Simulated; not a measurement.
# As4BrO5K, PBE: a self-consistent calculation at fixed positions

Program: an electronic-structure code (development build), plane waves with its own PAW datasets. The cell is a crystal's, with a point defect. It was generated, and needn't be a real material.

## Input

Lengths are in Å, energies in eV and positions fractional. Keys for the starting density, mixing and convergence are left out.

```yaml
crystal:
  lattice:
    - [2.634563, 4.587676, -0.017121]
    - [-2.624869, 4.582079, -0.008442]
    - [-0.014802, -0.025169, 8.89781]
  atoms:
    - { symbol: As, position: [0.340335, 0.316484, 0.197542] }
    - { symbol: As, position: [0.628309, 0.684151, 0.211018] }
    - { symbol: As, position: [0.361018, 0.28802, 0.834367] }
    - { symbol: As, position: [0.652169, 0.677381, 0.81502] }
    - { symbol: Br, position: [0.034824, 0.985481, 0.023734] }
    - { symbol: O, position: [0.509414, 0.041476, 0.311344] }
    - { symbol: O, position: [0.993599, 0.490032, 0.322474] }
    - { symbol: O, position: [0.996079, 0.499412, 0.703228] }
    - { symbol: O, position: [0.489673, 0.985642, 0.678731] }
    - { symbol: O, position: [0.462374, 0.519757, 0.695268] }
    - { symbol: K, position: [0.033825, 0.934486, 0.50754] }
kpoints:
  mp_grid: { grid: [4, 4, 2], shift: [0.0, 0.5, 0.5] }
magnetization:
  spin_polarized: false
scf:
  occupations: { method: fermi_dirac }
  lower_state_search: "off"
hamiltonian:
  pseudopotentials: { kind: paw }
  xc: pbe
basis:
  ecutwfc: 420
```

## Result

- Free energy: -26580.5629 eV per cell, -2416.4148 eV per atom (its zero depends on the PAW datasets)
- Energy extrapolated to zero smearing: -26580.5591 eV per cell
- Valence electrons: 106
- k-points at the start of the run: 16
- Spin: not polarised

Electrons near each atom are the smooth valence density's integral over a sphere (radii in Å: As 1.40, Br 1.40, O 0.95, K 1.40). The spheres may overlap, only waves up to 11 Å⁻¹ are summed, and the values aren't ionic charges.

| Atom | Electrons |
|---|---|
| As 1 | 14.94 |
| As 2 | 14.17 |
| As 3 | 14.06 |
| As 4 | 14.65 |
| Br 5 | 6.01 |
| O 6 | 5.88 |
| O 7 | 5.61 |
| O 8 | 5.61 |
| O 9 | 5.64 |
| O 10 | 5.60 |
| K 11 | 7.79 |

Long-wave Fourier components of the smooth valence density, as its integral over the cell times exp(-iG·r), in electrons:

| h k l | d, Å | Re | Im |
|---|---|---|---|
| 0 0 1 | 8.898 | 7.81 | 3.20 |
| 1 1 0 | 4.585 | -28.7 | -0.56 |
| 1 0 0 | 4.566 | -23.6 | -4.24 |
| 0 1 0 | 4.558 | -12.7 | 1.75 |
| 0 0 2 | 4.449 | -41.7 | 1.41 |
| 1 1 -1 | 4.085 | -5.98 | -4.23 |
| 1 0 -1 | 4.072 | -9.93 | 2.26 |
| 1 1 1 | 4.066 | -3.49 | 2.57 |
| 0 1 1 | 4.057 | -8.27 | -7.61 |
| 0 1 -1 | 4.057 | -4.04 | -0.80 |
| 1 0 1 | 4.053 | -10.8 | -4.50 |
| 1 1 -2 | 3.202 | 32.1 | 12.3 |
| 1 0 -2 | 3.196 | 31.6 | -2.36 |
| 1 1 2 | 3.184 | 30.4 | -4.66 |

This state isn't known to be the ground state.
